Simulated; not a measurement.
# Ge2Au2La2, r2SCAN: a self-consistent calculation at fixed positions

Program: an electronic-structure code (development build), plane waves with its own PAW datasets. The cell is a known structure type with other elements put in, at an estimated volume, with no exact symmetry. It was generated, and needn't be a real material.

## Input

Lengths are in Å, energies in eV and positions fractional. Keys for the starting density, mixing and convergence are left out.

```yaml
crystal:
  lattice:
    - [2.23730918, 3.8799147, -0.05525131]
    - [-2.18792616, 3.85140297, -0.00281943]
    - [-0.09082694, -0.05807766, 7.62577748]
  atoms:
    - { symbol: Ge, position: [0.289381, 0.320851, 0.46291] }
    - { symbol: Ge, position: [0.721499, 0.598529, 0.981598] }
    - { symbol: Au, position: [0.343314, 0.325098, 0.01837] }
    - { symbol: Au, position: [0.734013, 0.629539, 0.509303] }
    - { symbol: La, position: [0.977923, 0.021266, 0.261559] }
    - { symbol: La, position: [0.044868, 0.003182, 0.744208] }
kpoints:
  mp_grid: { grid: [5, 5, 3], shift: [0.0, 0.5, 0.5] }
magnetization:
  spin_polarized: false
scf:
  occupations: { method: cold, width: 0.0807 }
  lower_state_search: "off"
hamiltonian:
  pseudopotentials: { kind: paw }
  xc: r2scan
basis:
  ecutwfc: 500
```

## Result

- Free energy: -47466.0736 eV per cell, -7911.0123 eV per atom (its zero depends on the PAW datasets)
- Energy extrapolated to zero smearing: -47466.0739 eV per cell
- Valence electrons: 88
- k-points at the start of the run: 38
- Spin: not polarised

Electrons near each atom are the smooth valence density's integral over a sphere (radii in Å: Ge 1.40, Au 1.40, La 1.40). The spheres may overlap, only waves up to 11 Å⁻¹ are summed, and the values aren't ionic charges.

| Atom | Electrons |
|---|---|
| Ge 1 | 13.55 |
| Ge 2 | 13.26 |
| Au 3 | 18.08 |
| Au 4 | 18.23 |
| La 5 | 8.31 |
| La 6 | 8.24 |

Long-wave Fourier components of the smooth valence density, as the integral over the cell of the density times exp(-iG·r), in electrons:

| h k l | d, Å | Re | Im |
|---|---|---|---|
| 0 0 1 | 7.623 | -0.79 | -2.51 |
| 1 1 0 | 3.865 | -18.2 | -3.02 |
| 1 0 0 | 3.861 | -2.77 | 1.64 |
| 0 1 0 | 3.819 | -18.5 | -6.76 |
| 0 0 2 | 3.812 | 36.7 | 3.10 |
| 1 0 -1 | 3.484 | -2.26 | -4.71 |
| 1 1 -1 | 3.468 | -1.07 | 3.98 |
| 0 1 1 | 3.433 | -6.94 | -5.50 |
| 1 1 1 | 3.427 | 11.1 | 6.65 |
| 1 0 1 | 3.406 | -9.31 | -2.62 |
| 0 1 -1 | 3.397 | 3.81 | -5.87 |
| 1 0 -2 | 2.751 | -18.0 | 2.89 |
| 1 1 -2 | 2.734 | -29.1 | 1.01 |
| 0 1 2 | 2.716 | -27.9 | -4.61 |

This state isn't known to be the ground state.
